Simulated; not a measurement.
# Pb8Br15, r2SCAN: a self-consistent calculation at fixed positions

Program: an electronic-structure code (development build), plane waves with its own PAW datasets. The cell is a crystal's, with a point defect. It was generated, and needn't be a real material. It carries a charge of +1 e.

## Input

Lengths are in Å, energies in eV and positions fractional. Keys for the starting density, mixing and convergence are left out.

```yaml
crystal:
  lattice:
    - [8.965984, -0.142346, 0.107623]
    - [-2.302905, 8.881802, 6.394327]
    - [-2.056355, -6.324542, 6.448949]
  atoms:
    - { symbol: Pb, position: [0.000954, 0.003116, 0.000976] }
    - { symbol: Pb, position: [0.497731, 0.991538, 0.000504] }
    - { symbol: Pb, position: [0.489619, 0.496266, 0.503193] }
    - { symbol: Pb, position: [0.248525, 0.759786, 0.256707] }
    - { symbol: Pb, position: [0.006711, 0.50175, 0.502157] }
    - { symbol: Pb, position: [0.747478, 0.745632, 0.242953] }
    - { symbol: Pb, position: [0.745615, 0.247027, 0.7515] }
    - { symbol: Pb, position: [0.253366, 0.255379, 0.753356] }
    - { symbol: Br, position: [0.43573, 0.557516, 0.174746] }
    - { symbol: Br, position: [0.92068, 0.549277, 0.19166] }
    - { symbol: Br, position: [0.940713, 0.045586, 0.67155] }
    - { symbol: Br, position: [0.675177, 0.302169, 0.434815] }
    - { symbol: Br, position: [0.446429, 0.055687, 0.67856] }
    - { symbol: Br, position: [0.19092, 0.301255, 0.437694] }
    - { symbol: Br, position: [0.188513, 0.804028, 0.92546] }
    - { symbol: Br, position: [0.68033, 0.814421, 0.928771] }
    - { symbol: Br, position: [0.315894, 0.194925, 0.07552] }
    - { symbol: Br, position: [0.818502, 0.191696, 0.079678] }
    - { symbol: Br, position: [0.81789, 0.703409, 0.568706] }
    - { symbol: Br, position: [0.568347, 0.939193, 0.333624] }
    - { symbol: Br, position: [0.308514, 0.691913, 0.573212] }
    - { symbol: Br, position: [0.058349, 0.944152, 0.319416] }
    - { symbol: Br, position: [0.073635, 0.435668, 0.822642] }
kpoints:
  mp_grid: { grid: [2, 2, 2], shift: [0.5, 0.5, 0.0] }
magnetization:
  spin_polarized: false
scf:
  occupations: { method: fermi_dirac }
  lower_state_search: "off"
hamiltonian:
  pseudopotentials: { kind: paw }
  xc: r2scan
total_charge: 1
basis:
  ecutwfc: 500
```

## Result

- Free energy: -137286.0673 eV per cell, -5968.9594 eV per atom (its zero depends on the PAW datasets)
- Energy extrapolated to zero smearing: -137286.0672 eV per cell
- Valence electrons: 216
- k-points at the start of the run: 4
- Spin: not polarised

Electrons near each atom are the smooth valence density's integral over a sphere (radii in Å: Pb 1.40, Br 1.40). The spheres may overlap, only waves up to 11 Å⁻¹ are summed, and the values aren't ionic charges.

| Atom | Electrons |
|---|---|
| Pb 1 | 11.75 |
| Pb 2 | 11.76 |
| Pb 3 | 11.72 |
| Pb 4 | 11.74 |
| Pb 5 | 11.75 |
| Pb 6 | 11.77 |
| Pb 7 | 11.72 |
| Pb 8 | 11.74 |
| Br 9 | 6.01 |
| Br 10 | 6.06 |
| Br 11 | 5.98 |
| Br 12 | 6.02 |
| Br 13 | 6.03 |
| Br 14 | 6.04 |
| Br 15 | 6.04 |
| Br 16 | 6.06 |
| Br 17 | 6.04 |
| Br 18 | 6.03 |
| Br 19 | 6.02 |
| Br 20 | 6.03 |
| Br 21 | 6.05 |
| Br 22 | 6.05 |
| Br 23 | 6.05 |

Long-wave Fourier components of the smooth valence density, as the integral over the cell of the density times exp(-iG·r), in electrons:

| h k l | d, Å | Re | Im |
|---|---|---|---|
| 0 1 0 | 10.811 | 7.58 | 2.59 |
| 0 0 1 | 8.972 | -3.76 | -5.54 |
| 1 0 0 | 8.530 | 4.48 | -3.86 |
| 1 -1 0 | 7.637 | -3.23 | 5.65 |
| 0 1 -1 | 7.467 | 4.12 | -3.67 |
| 1 0 -1 | 7.043 | -1.78 | -3.67 |
| 0 1 1 | 6.452 | 84.2 | 5.00 |
| 1 -1 -1 | 6.130 | 4.49 | 6.76 |
| 1 1 0 | 6.035 | -5.90 | 2.22 |
| 1 1 -1 | 5.696 | 1.08 | 1.06 |
| 1 0 1 | 5.575 | 5.02 | 3.85 |
| 1 -1 1 | 5.544 | -5.83 | -1.77 |
| 0 2 0 | 5.405 | -4.42 | 0.17 |
| 1 -2 0 | 5.153 | 1.00 | -3.09 |

This state isn't known to be the ground state.
